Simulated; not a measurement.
# Ir3As8Nd5, PBE: a self-consistent calculation at fixed positions

Program: an electronic-structure code (development build), plane waves with its own PAW datasets. The cell is a stack of two films. It was generated, and needn't be a real material.

## Input

Lengths are in Å, energies in eV and positions fractional. Keys for the starting density, mixing and convergence are left out.

```yaml
crystal:
  lattice:
    - [3.889083, 0.016361, -0.096406]
    - [1.95871, 3.464456, -0.048246]
    - [-0.680868, -0.000348, 29.005878]
  atoms:
    - { symbol: Ir, position: [0.721711, 0.1339, 0.070776] }
    - { symbol: Ir, position: [0.024108, 0.457917, 0.164763] }
    - { symbol: Ir, position: [0.378566, 0.80406, 0.255874] }
    - { symbol: As, position: [0.030619, 0.438048, 0.026981] }
    - { symbol: As, position: [0.377531, 0.817764, 0.118511] }
    - { symbol: As, position: [0.729641, 0.096441, 0.214393] }
    - { symbol: Nd, position: [0.770446, 0.852655, 0.387937] }
    - { symbol: Nd, position: [0.116165, 0.167305, 0.530183] }
    - { symbol: Nd, position: [0.478261, 0.50108, 0.667074] }
    - { symbol: Nd, position: [0.810718, 0.776435, 0.803618] }
    - { symbol: Nd, position: [0.155701, 0.163543, 0.949482] }
    - { symbol: As, position: [0.121387, 0.154876, 0.327319] }
    - { symbol: As, position: [0.431377, 0.513286, 0.461219] }
    - { symbol: As, position: [0.808268, 0.819038, 0.60094] }
    - { symbol: As, position: [0.136805, 0.149873, 0.739654] }
    - { symbol: As, position: [0.475706, 0.496324, 0.876433] }
kpoints:
  mp_grid: { grid: [5, 5, 1], shift: [0.0, 0.0, 0.0] }
magnetization:
  spin_polarized: false
scf:
  occupations: { method: fermi_dirac }
  lower_state_search: "off"
hamiltonian:
  pseudopotentials: { kind: paw }
  xc: pbe
basis:
  ecutwfc: 420
```

## Result

- Free energy: -111310.3586 eV per cell, -6956.8974 eV per atom (its zero depends on the PAW datasets)
- Energy extrapolated to zero smearing: -111308.8298 eV per cell
- Valence electrons: 241
- k-points at the start of the run: 13
- Spin: not polarised

Electrons near each atom are the smooth valence density's integral over a sphere (radii in Å: Ir 1.40, As 1.40, Nd 1.40). The spheres may overlap, only waves up to 11 Å⁻¹ are summed, and the values aren't ionic charges.

| Atom | Electrons |
|---|---|
| Ir 1 | 15.90 |
| Ir 2 | 15.85 |
| Ir 3 | 15.83 |
| As 4 | 14.28 |
| As 5 | 14.13 |
| As 6 | 14.16 |
| Nd 7 | 11.56 |
| Nd 8 | 11.49 |
| Nd 9 | 11.51 |
| Nd 10 | 11.52 |
| Nd 11 | 11.66 |
| As 12 | 14.15 |
| As 13 | 14.06 |
| As 14 | 14.12 |
| As 15 | 14.14 |
| As 16 | 14.01 |

Long-wave Fourier components of the smooth valence density, as its integral over the cell times exp(-iG·r), in electrons:

| h k l | d, Å | Re | Im |
|---|---|---|---|
| 0 0 1 | 28.980 | 15.1 | -25.4 |
| 0 0 2 | 14.490 | -9.26 | -21.2 |
| 0 0 3 | 9.660 | -9.38 | -5.88 |
| 0 0 4 | 7.245 | -1.97 | -4.05 |
| 0 0 5 | 5.796 | -0.54 | -7.26 |
| 0 0 6 | 4.830 | -9.28 | -6.86 |
| 0 0 7 | 4.140 | -9.08 | -15.3 |
| 0 0 8 | 3.623 | 7.89 | 9.17 |
| 0 1 0 | 3.456 | 4.95 | -8.04 |
| 0 1 1 | 3.432 | -7.33 | -29.3 |
| 0 1 -1 | 3.432 | -6.97 | 1.60 |
| 1 1 0 | 3.399 | -1.76 | -17.3 |
| 1 1 -1 | 3.393 | 2.04 | -3.89 |
| 1 0 0 | 3.375 | 6.90 | -7.00 |

This state isn't known to be the ground state.
